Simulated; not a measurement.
# NdYb5, PBE: a self-consistent calculation at fixed positions

Program: an electronic-structure code (development build), plane waves with its own PAW datasets. The cell is a known structure type with other elements put in, at an estimated volume. It was generated, and needn't be a real material.

## Input

Lengths are in Å, energies in eV and positions fractional. Keys for the starting density, mixing and convergence are left out.

```yaml
crystal:
  lattice:
    - [2.914577, 5.048194, 0.0]
    - [-2.914577, 5.048194, 0.0]
    - [0.0, 0.0, 4.914592]
  atoms:
    - { symbol: Nd, position: [0.0, 0.0, 0.0] }
    - { symbol: Yb, position: [0.3333, 0.3334, 0.0] }
    - { symbol: Yb, position: [0.6666, 0.6667, 0.0] }
    - { symbol: Yb, position: [0.5, 0.5, 0.5] }
    - { symbol: Yb, position: [0.5, 0.0, 0.5] }
    - { symbol: Yb, position: [0.0, 0.5, 0.5] }
kpoints:
  mp_grid: { grid: [4, 4, 4], shift: [0.0, 0.0, 0.0] }
magnetization:
  spin_polarized: false
scf:
  occupations: { method: fermi_dirac }
  lower_state_search: "off"
hamiltonian:
  pseudopotentials: { kind: paw }
  xc: pbe
basis:
  ecutwfc: 420
```

## Result

- Free energy: -76299.8073 eV per cell, -12716.6345 eV per atom (its zero depends on the PAW datasets)
- Energy extrapolated to zero smearing: -76299.3797 eV per cell
- Valence electrons: 134
- k-points at the start of the run: 21
- Spin: not polarised

Electrons near each atom are the smooth valence density's integral over a sphere (radii in Å: Nd 1.40, Yb 1.40). The spheres may overlap, only waves up to 11 Å⁻¹ are summed, and the values aren't ionic charges.

| Atom | Electrons |
|---|---|
| Nd 1 | 11.57 |
| Yb 2 | 22.42 |
| Yb 3 | 22.42 |
| Yb 4 | 22.46 |
| Yb 5 | 22.46 |
| Yb 6 | 22.46 |

Long-wave Fourier components of the smooth valence density, as its integral over the cell times exp(-iG·r), in electrons:

| h k l | d, Å | Re | Im |
|---|---|---|---|
| 0 1 0 | 5.048 | -30.8 | 0.01 |
| 1 0 0 | 5.048 | -30.8 | -0.01 |
| 1 1 0 | 5.048 | -30.8 | 0.00 |
| 0 0 1 | 4.915 | -10.2 | 0.00 |
| 0 1 1 | 3.521 | 7.82 | 0.01 |
| 0 1 -1 | 3.521 | 7.82 | 0.01 |
| 1 0 1 | 3.521 | 7.82 | -0.01 |
| 1 0 -1 | 3.521 | 7.82 | -0.01 |
| 1 1 1 | 3.521 | 7.84 | 0.00 |
| 1 1 -1 | 3.521 | 7.84 | 0.00 |
| 1 -1 0 | 2.915 | 22.5 | 0.02 |
| 1 2 0 | 2.915 | 22.5 | -0.01 |
| 2 1 0 | 2.915 | 22.5 | 0.01 |
| 0 2 0 | 2.524 | 34.3 | 0.01 |

This state isn't known to be the ground state.
